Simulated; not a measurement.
# Re2O6, a composed functional: a self-consistent calculation at fixed positions

Program: an electronic-structure code (development build), plane waves with its own PAW datasets. The cell is a known structure type with other elements put in, at an estimated volume. It was generated, and needn't be a real material.

## Input

Lengths are in Å, energies in eV and positions fractional. Keys for the starting density, mixing and convergence are left out.

```yaml
crystal:
  lattice:
    - [5.16860926, 0.0, 0.0]
    - [0.0, 5.16860926, 0.0]
    - [0.0, 0.0, 3.83500978]
  atoms:
    - { symbol: Re, position: [0.25, 0.25, 0.9336] }
    - { symbol: Re, position: [0.75, 0.75, 0.0664] }
    - { symbol: O, position: [0.0, 0.0, 0.0] }
    - { symbol: O, position: [0.5, 0.0, 0.0] }
    - { symbol: O, position: [0.5, 0.5, 0.0] }
    - { symbol: O, position: [0.0, 0.5, 0.0] }
    - { symbol: O, position: [0.25, 0.25, 0.494] }
    - { symbol: O, position: [0.75, 0.75, 0.506] }
kpoints:
  mp_grid: { grid: [4, 4, 5], shift: [0.5, 0.5, 0.0] }
magnetization:
  spin_polarized: false
scf:
  occupations: { method: methfessel_paxton, width: 0.168 }
  lower_state_search: "off"
hamiltonian:
  pseudopotentials: { kind: paw }
  xc: { exchange: r2scan, correlation: pbe }
basis:
  ecutwfc: 500
```

## Result

- Free energy: -25167.0342 eV per cell, -3145.8793 eV per atom (its zero depends on the PAW datasets)
- Energy extrapolated to zero smearing: -25167.0288 eV per cell
- Valence electrons: 66
- k-points at the start of the run: 9
- Spin: not polarised

Electrons near each atom are the smooth valence density's integral over a sphere (radii in Å: Re 1.40, O 0.95). The spheres may overlap, only waves up to 11 Å⁻¹ are summed, and the values aren't ionic charges.

| Atom | Electrons |
|---|---|
| Re 1 | 15.42 |
| Re 2 | 15.42 |
| O 3 | 5.92 |
| O 4 | 5.92 |
| O 5 | 5.92 |
| O 6 | 5.92 |
| O 7 | 5.92 |
| O 8 | 5.92 |

Long-wave Fourier components of the smooth valence density, as the integral over the cell of the density times exp(-iG·r), in electrons:

| h k l | d, Å | Re | Im |
|---|---|---|---|
| 0 0 1 | 3.835 | 28.0 | 0.00 |
| 1 1 0 | 3.655 | -28.7 | 0.00 |
| 1 -1 0 | 3.655 | 28.7 | 0.00 |
| 0 1 1 | 3.080 | 6.36 | 0.00 |
| 0 1 -1 | 3.080 | -6.36 | 0.00 |
| 1 0 1 | 3.080 | 6.36 | 0.00 |
| 1 0 -1 | 3.080 | -6.36 | 0.00 |
| 1 1 1 | 2.646 | -4.45 | 0.00 |
| 1 1 -1 | 2.646 | -4.45 | 0.00 |
| 1 -1 1 | 2.646 | 4.45 | 0.00 |
| 1 -1 -1 | 2.646 | 4.45 | 0.00 |
| 0 2 0 | 2.584 | -5.32 | 0.00 |
| 2 0 0 | 2.584 | -5.32 | 0.00 |
| 0 2 1 | 2.143 | 10.5 | 0.00 |

This state isn't known to be the ground state.
